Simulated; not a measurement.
# Na2H6SnO6, PBE: a self-consistent calculation at fixed positions

Program: an electronic-structure code (development build), plane waves with its own PAW datasets. The cell is disordered. It was generated, and needn't be a real material.

## Input

Lengths are in Å, energies in eV and positions fractional. Keys for the starting density, mixing and convergence are left out.

```yaml
crystal:
  lattice:
    - [6.848061, -0.021824, -0.382545]
    - [1.039306, 5.000409, -1.308628]
    - [-0.322067, -0.239019, 4.676917]
  atoms:
    - { symbol: Na, position: [0.829588, 0.815377, 0.923428] }
    - { symbol: Na, position: [0.614467, 0.469287, 0.264449] }
    - { symbol: H, position: [0.439273, 0.731978, 0.943546] }
    - { symbol: H, position: [0.302094, 0.625155, 0.504324] }
    - { symbol: H, position: [0.098056, 0.612823, 0.487481] }
    - { symbol: H, position: [0.644624, 0.241243, 0.738136] }
    - { symbol: H, position: [0.746806, 0.021133, 0.522543] }
    - { symbol: H, position: [0.518406, 0.112224, 0.843036] }
    - { symbol: Sn, position: [0.021678, 0.17868, 0.529536] }
    - { symbol: O, position: [0.224777, 0.409853, 0.965541] }
    - { symbol: O, position: [0.36205, 0.932385, 0.604896] }
    - { symbol: O, position: [0.418629, 0.426533, 0.711671] }
    - { symbol: O, position: [0.309836, 0.250894, 0.319296] }
    - { symbol: O, position: [0.168174, 0.043223, 0.977129] }
    - { symbol: O, position: [0.265411, 0.784518, 0.196441] }
kpoints:
  mp_grid: { grid: [3, 4, 4], shift: [0.5, 0.0, 0.0] }
magnetization:
  spin_polarized: false
scf:
  occupations: { method: fermi_dirac }
  lower_state_search: "off"
hamiltonian:
  pseudopotentials: { kind: paw }
  xc: pbe
basis:
  ecutwfc: 420
```

## Result

- Free energy: -12471.1402 eV per cell, -831.4093 eV per atom (its zero depends on the PAW datasets)
- Energy extrapolated to zero smearing: -12471.0360 eV per cell
- Valence electrons: 74
- k-points at the start of the run: 26
- Spin: not polarised

Electrons near each atom are the smooth valence density's integral over a sphere (radii in Å: Na 1.40, H 0.66, Sn 1.40, O 0.95). The spheres may overlap, only waves up to 11 Å⁻¹ are summed, and the values aren't ionic charges.

| Atom | Electrons |
|---|---|
| Na 1 | 8.21 |
| Na 2 | 8.24 |
| H 3 | 0.42 |
| H 4 | 0.45 |
| H 5 | 0.53 |
| H 6 | 0.52 |
| H 7 | 0.57 |
| H 8 | 0.48 |
| Sn 9 | 12.00 |
| O 10 | 5.28 |
| O 11 | 5.36 |
| O 12 | 5.37 |
| O 13 | 5.30 |
| O 14 | 5.32 |
| O 15 | 5.31 |

Long-wave Fourier components of the smooth valence density, as its integral over the cell times exp(-iG·r), in electrons:

| h k l | d, Å | Re | Im |
|---|---|---|---|
| 1 0 0 | 6.695 | 0.50 | -17.5 |
| 0 1 0 | 4.933 | 2.43 | -8.49 |
| 0 0 1 | 4.455 | -1.38 | 0.20 |
| 1 1 0 | 4.363 | 5.44 | -6.73 |
| 0 1 -1 | 3.925 | -1.68 | 5.72 |
| 1 0 -1 | 3.824 | 1.26 | -2.63 |
| 1 1 -1 | 3.725 | 0.29 | 18.8 |
| 1 -1 0 | 3.669 | 19.4 | -0.39 |
| 1 0 1 | 3.604 | -0.77 | 5.17 |
| 2 0 0 | 3.348 | -7.02 | 3.10 |
| 1 -1 1 | 3.125 | -1.85 | -2.96 |
| 2 1 0 | 3.035 | -10.3 | -3.73 |
| 0 1 1 | 2.910 | -1.99 | 17.4 |
| 2 1 -1 | 2.842 | -15.8 | 5.84 |

This state isn't known to be the ground state.
